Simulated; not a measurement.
# CoOs2Cr, r2SCAN: a self-consistent calculation at fixed positions

Program: an electronic-structure code (development build), plane waves with its own PAW datasets. The cell is a known structure type with other elements put in, at an estimated volume. It was generated, and needn't be a real material.

## Input

Lengths are in Å, energies in eV and positions fractional. Keys for the starting density, mixing and convergence are left out.

```yaml
crystal:
  lattice:
    - [3.762464, 0.0, 0.0]
    - [0.0, 3.762464, 0.0]
    - [0.0, 0.0, 3.690544]
  atoms:
    - { symbol: Co, position: [0.5, 0.5, 0.0] }
    - { symbol: Os, position: [0.0, 0.5, 0.5] }
    - { symbol: Os, position: [0.5, 0.0, 0.5] }
    - { symbol: Cr, position: [0.0, 0.0, 0.0] }
kpoints:
  mp_grid: { grid: [5, 5, 5], shift: [0.0, 0.0, 0.5] }
magnetization:
  spin_polarized: false
scf:
  occupations: { method: methfessel_paxton, width: 0.0574 }
  lower_state_search: "off"
hamiltonian:
  pseudopotentials: { kind: paw }
  xc: r2scan
basis:
  ecutwfc: 500
```

## Result

- Free energy: -31308.5647 eV per cell, -7827.1412 eV per atom (its zero depends on the PAW datasets)
- Energy extrapolated to zero smearing: -31308.5647 eV per cell
- Valence electrons: 63
- k-points at the start of the run: 18
- Spin: not polarised

Electrons near each atom are the smooth valence density's integral over a sphere (radii in Å: Co 1.39, Os 1.40, Cr 1.40). The spheres may overlap, only waves up to 11 Å⁻¹ are summed, and the values aren't ionic charges.

| Atom | Electrons |
|---|---|
| Co 1 | 17.15 |
| Os 2 | 15.08 |
| Os 3 | 15.08 |
| Cr 4 | 13.79 |

Long-wave Fourier components of the smooth valence density, as its integral over the cell times exp(-iG·r), in electrons:

| h k l | d, Å | Re | Im |
|---|---|---|---|
| 0 1 0 | 3.763 | -3.26 | 0.00 |
| 1 0 0 | 3.763 | -3.26 | 0.00 |
| 0 0 1 | 3.691 | 2.70 | 0.00 |
| 1 1 0 | 2.660 | 4.54 | 0.00 |
| 1 -1 0 | 2.660 | 4.54 | 0.00 |
| 0 1 1 | 2.635 | -3.24 | 0.00 |
| 0 1 -1 | 2.635 | -3.24 | 0.00 |
| 1 0 1 | 2.635 | -3.24 | 0.00 |
| 1 0 -1 | 2.635 | -3.24 | 0.00 |
| 1 1 1 | 2.158 | 28.8 | 0.00 |
| 1 1 -1 | 2.158 | 28.8 | 0.00 |
| 1 -1 1 | 2.158 | 28.8 | 0.00 |
| 1 -1 -1 | 2.158 | 28.8 | 0.00 |
| 0 2 0 | 1.881 | 24.0 | 0.00 |

This state isn't known to be the ground state.
